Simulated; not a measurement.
# PbNiF6, PBE with spin-orbit coupling: a self-consistent calculation at fixed positions

Program: an electronic-structure code (development build), plane waves with its own PAW datasets. The cell matches entry 1527520 of the Crystallography Open Database, at 1.010 times its volume per atom.

## Input

Lengths are in Å, energies in eV and positions fractional. Keys for the starting density, mixing and convergence are left out.

```yaml
crystal:
  lattice:
    - [2.613705, 4.527068, 0.0]
    - [-2.613705, 4.527068, 0.0]
    - [0.0, -3.018042, 4.682265]
  atoms:
    - { symbol: Pb, position: [0.5, 0.5, 0.5] }
    - { symbol: Ni, position: [0.0, 0.0, 0.0], spin: 2, spin_axis: [0.5, 0.86603, 0.0] }
    - { symbol: F, position: [0.239, 0.619, 0.76] }
    - { symbol: F, position: [0.902, 0.239, 0.76] }
    - { symbol: F, position: [0.619, 0.902, 0.76] }
    - { symbol: F, position: [0.761, 0.381, 0.24] }
    - { symbol: F, position: [0.098, 0.761, 0.24] }
    - { symbol: F, position: [0.381, 0.098, 0.24] }
kpoints:
  mp_grid: { grid: [4, 4, 4], shift: [0.0, 0.0, 0.0] }
magnetization:
  noncollinear: true
  spin_orbit: true
scf:
  occupations: { method: methfessel_paxton, width: 0.2927 }
hamiltonian:
  pseudopotentials: { kind: paw_fr }
  xc: pbe
basis:
  ecutwfc: 420
```

## Result

- Free energy: -22633.0370 eV per cell, -2829.1296 eV per atom (its zero depends on the PAW datasets)
- Energy extrapolated to zero smearing: -22633.0445 eV per cell
- Valence electrons: 74
- k-points at the start of the run: 36
- Spin: spinor wavefunctions
- Total spin moment of the cell: about (1.0, 1.7, 0.0) μB

Electrons near each atom are the smooth valence density's integral over a sphere (radii in Å: Pb 1.40, Ni 1.38, F 0.96). The spheres may overlap, only waves up to 11 Å⁻¹ are summed, and the values aren't ionic charges. The spin moments are the program's own, under a smooth weight round each atom that overlaps its neighbours', so an atom can show some of a neighbour's spin and they needn't add up to the total.

| Atom | Electrons | Spin moment (x, y, z), μB |
|---|---|---|
| Pb 1 | 12.06 | 0.01, 0.01, 0.00 |
| Ni 2 | 17.74 | 0.82, 1.42, 0.00 |
| F 3 | 6.69 | 0.05, 0.10, 0.00 |
| F 4 | 6.69 | 0.05, 0.10, 0.00 |
| F 5 | 6.69 | 0.05, 0.10, 0.00 |
| F 6 | 6.69 | 0.05, 0.10, 0.00 |
| F 7 | 6.69 | 0.05, 0.10, 0.00 |
| F 8 | 6.69 | 0.05, 0.10, 0.00 |

Long-wave Fourier components of the smooth valence density, as its integral over the cell times exp(-iG·r), in electrons:

| h k l | d, Å | Re | Im |
|---|---|---|---|
| 0 0 1 | 4.682 | 7.77 | 0.00 |
| 0 1 0 | 4.309 | 7.40 | 0.00 |
| 1 0 0 | 4.309 | 7.40 | 0.00 |
| 1 1 -1 | 4.309 | 7.40 | 0.00 |
| 1 1 0 | 3.805 | 26.7 | 0.00 |
| 0 1 -1 | 3.805 | 26.7 | 0.00 |
| 1 0 -1 | 3.805 | 26.7 | 0.00 |
| 0 1 1 | 2.775 | 17.1 | 0.00 |
| 1 0 1 | 2.775 | 17.1 | 0.00 |
| 1 1 -2 | 2.775 | 17.1 | 0.00 |
| 1 -1 0 | 2.614 | 4.33 | 0.00 |
| 1 2 -1 | 2.614 | 4.33 | 0.00 |
| 2 1 -1 | 2.614 | 4.33 | 0.00 |
| 1 1 1 | 2.387 | 5.01 | 0.00 |

This state isn't known to be the ground state.
